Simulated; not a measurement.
# ZrP, a composed functional: a self-consistent calculation at fixed positions

Program: an electronic-structure code (development build), plane waves with its own PAW datasets. The cell is a known structure type with other elements put in, at an estimated volume. It was generated, and needn't be a real material.

## Input

Lengths are in Å, energies in eV and positions fractional. Keys for the starting density, mixing and convergence are left out.

```yaml
crystal:
  lattice:
    - [0.0, 2.5828, 2.5828]
    - [2.5828, 0.0, 2.5828]
    - [2.5828, 2.5828, 0.0]
  atoms:
    - { symbol: Zr, position: [0.0, 0.0, 0.0] }
    - { symbol: P, position: [0.5, 0.5, 0.5] }
kpoints:
  mp_grid: { grid: [6, 6, 6], shift: [0.0, 0.0, 0.0] }
magnetization:
  spin_polarized: false
scf:
  occupations: { method: fermi_dirac }
  lower_state_search: "off"
hamiltonian:
  pseudopotentials: { kind: paw }
  xc:
    exchange: { pbe: { weight: 1.0, kappa: 1.28, mu: 0.2086 } }
    correlation: lyp
basis:
  ecutwfc: 420
```

## Result

- Free energy: -4939.2715 eV per cell, -2469.6358 eV per atom (its zero depends on the PAW datasets)
- Energy extrapolated to zero smearing: -4939.2515 eV per cell
- Valence electrons: 17
- k-points at the start of the run: 16
- Spin: not polarised

Electrons near each atom are the smooth valence density's integral over a sphere (radii in Å: Zr 1.40, P 1.39). The spheres may overlap, only waves up to 11 Å⁻¹ are summed, and the values aren't ionic charges.

| Atom | Electrons |
|---|---|
| Zr 1 | 10.26 |
| P 2 | 5.05 |

Long-wave Fourier components of the smooth valence density, as its integral over the cell times exp(-iG·r), in electrons:

| h k l | d, Å | Re | Im |
|---|---|---|---|
| 0 0 1 | 2.982 | 4.04 | 0.00 |
| 0 1 0 | 2.982 | 4.04 | 0.00 |
| 1 0 0 | 2.982 | 4.04 | 0.00 |
| 1 1 1 | 2.982 | 4.04 | 0.00 |
| 0 1 1 | 2.583 | 6.14 | 0.00 |
| 1 0 1 | 2.583 | 6.14 | 0.00 |
| 1 1 0 | 2.583 | 6.14 | 0.00 |
| 1 1 2 | 1.826 | 2.67 | 0.00 |
| 1 -1 0 | 1.826 | 2.67 | 0.00 |
| 0 1 -1 | 1.826 | 2.67 | 0.00 |
| 1 0 -1 | 1.826 | 2.67 | 0.00 |
| 1 2 1 | 1.826 | 2.67 | 0.00 |
| 2 1 1 | 1.826 | 2.67 | 0.00 |
| 0 2 1 | 1.558 | 1.84 | 0.00 |

This state isn't known to be the ground state.
